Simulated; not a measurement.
# Se4Cu6K2, a composed functional: a self-consistent calculation at fixed positions

Program: an electronic-structure code (development build), plane waves with its own PAW datasets. The cell is disordered. It was generated, and needn't be a real material.

## Input

Lengths are in Å, energies in eV and positions fractional. Keys for the starting density, mixing and convergence are left out.

```yaml
crystal:
  lattice:
    - [6.360622, -1.470774, -0.220023]
    - [-1.250375, 6.607874, -1.214725]
    - [0.750891, -1.272853, 6.569962]
  atoms:
    - { symbol: Se, position: [0.719719, 0.000676, 0.121358] }
    - { symbol: Se, position: [0.772934, 0.350556, 0.545921] }
    - { symbol: Se, position: [0.001227, 0.134632, 0.828292] }
    - { symbol: Se, position: [0.853595, 0.628494, 0.3597] }
    - { symbol: Cu, position: [0.955991, 0.048305, 0.426018] }
    - { symbol: Cu, position: [0.492454, 0.282082, 0.252524] }
    - { symbol: Cu, position: [0.811626, 0.415732, 0.956631] }
    - { symbol: Cu, position: [0.420967, 0.255081, 0.781923] }
    - { symbol: Cu, position: [0.276503, 0.446462, 0.586937] }
    - { symbol: Cu, position: [0.685509, 0.737011, 0.728126] }
    - { symbol: K, position: [0.352328, 0.810306, 0.39165] }
    - { symbol: K, position: [0.183961, 0.843347, 0.927138] }
kpoints:
  mp_grid: { grid: [3, 3, 3], shift: [0.5, 0.5, 0.5] }
magnetization:
  spin_polarized: false
scf:
  occupations: { method: fermi_dirac }
  lower_state_search: "off"
hamiltonian:
  pseudopotentials: { kind: paw }
  xc:
    exchange: { pbe: { weight: 1.0, kappa: 1.175, mu: 0.1795 } }
    correlation: pbesol
basis:
  ecutwfc: 420
```

## Result

- Free energy: -64587.6985 eV per cell, -5382.3082 eV per atom (its zero depends on the PAW datasets)
- Energy extrapolated to zero smearing: -64587.6051 eV per cell
- Valence electrons: 196
- k-points at the start of the run: 14
- Spin: not polarised

Electrons near each atom are the smooth valence density's integral over a sphere (radii in Å: Se 1.40, Cu 1.40, K 1.40). The spheres may overlap, only waves up to 11 Å⁻¹ are summed, and the values aren't ionic charges.

| Atom | Electrons |
|---|---|
| Se 1 | 15.00 |
| Se 2 | 15.04 |
| Se 3 | 15.06 |
| Se 4 | 15.15 |
| Cu 5 | 18.41 |
| Cu 6 | 18.31 |
| Cu 7 | 18.36 |
| Cu 8 | 18.33 |
| Cu 9 | 18.32 |
| Cu 10 | 18.36 |
| K 11 | 7.91 |
| K 12 | 7.93 |

Long-wave Fourier components of the smooth valence density, as its integral over the cell times exp(-iG·r), in electrons:

| h k l | d, Å | Re | Im |
|---|---|---|---|
| 0 0 1 | 6.235 | -17.9 | 17.5 |
| 1 0 0 | 6.012 | 1.48 | 37.4 |
| 0 1 0 | 5.868 | -8.20 | -36.1 |
| 0 1 -1 | 5.344 | 7.32 | 9.79 |
| 1 -1 0 | 5.313 | 24.3 | -12.4 |
| 1 -1 1 | 4.812 | -31.6 | 9.72 |
| 1 0 -1 | 4.402 | -15.7 | 9.85 |
| 1 0 1 | 4.257 | 6.14 | 10.2 |
| 0 1 1 | 3.663 | 18.5 | -18.0 |
| 1 1 0 | 3.581 | 7.65 | 8.67 |
| 1 -1 -1 | 3.555 | -6.22 | -31.0 |
| 1 1 -1 | 3.488 | -24.4 | 1.65 |
| 1 -2 1 | 3.347 | 38.0 | 18.7 |
| 0 1 -2 | 3.289 | -8.96 | -10.7 |

This state isn't known to be the ground state.
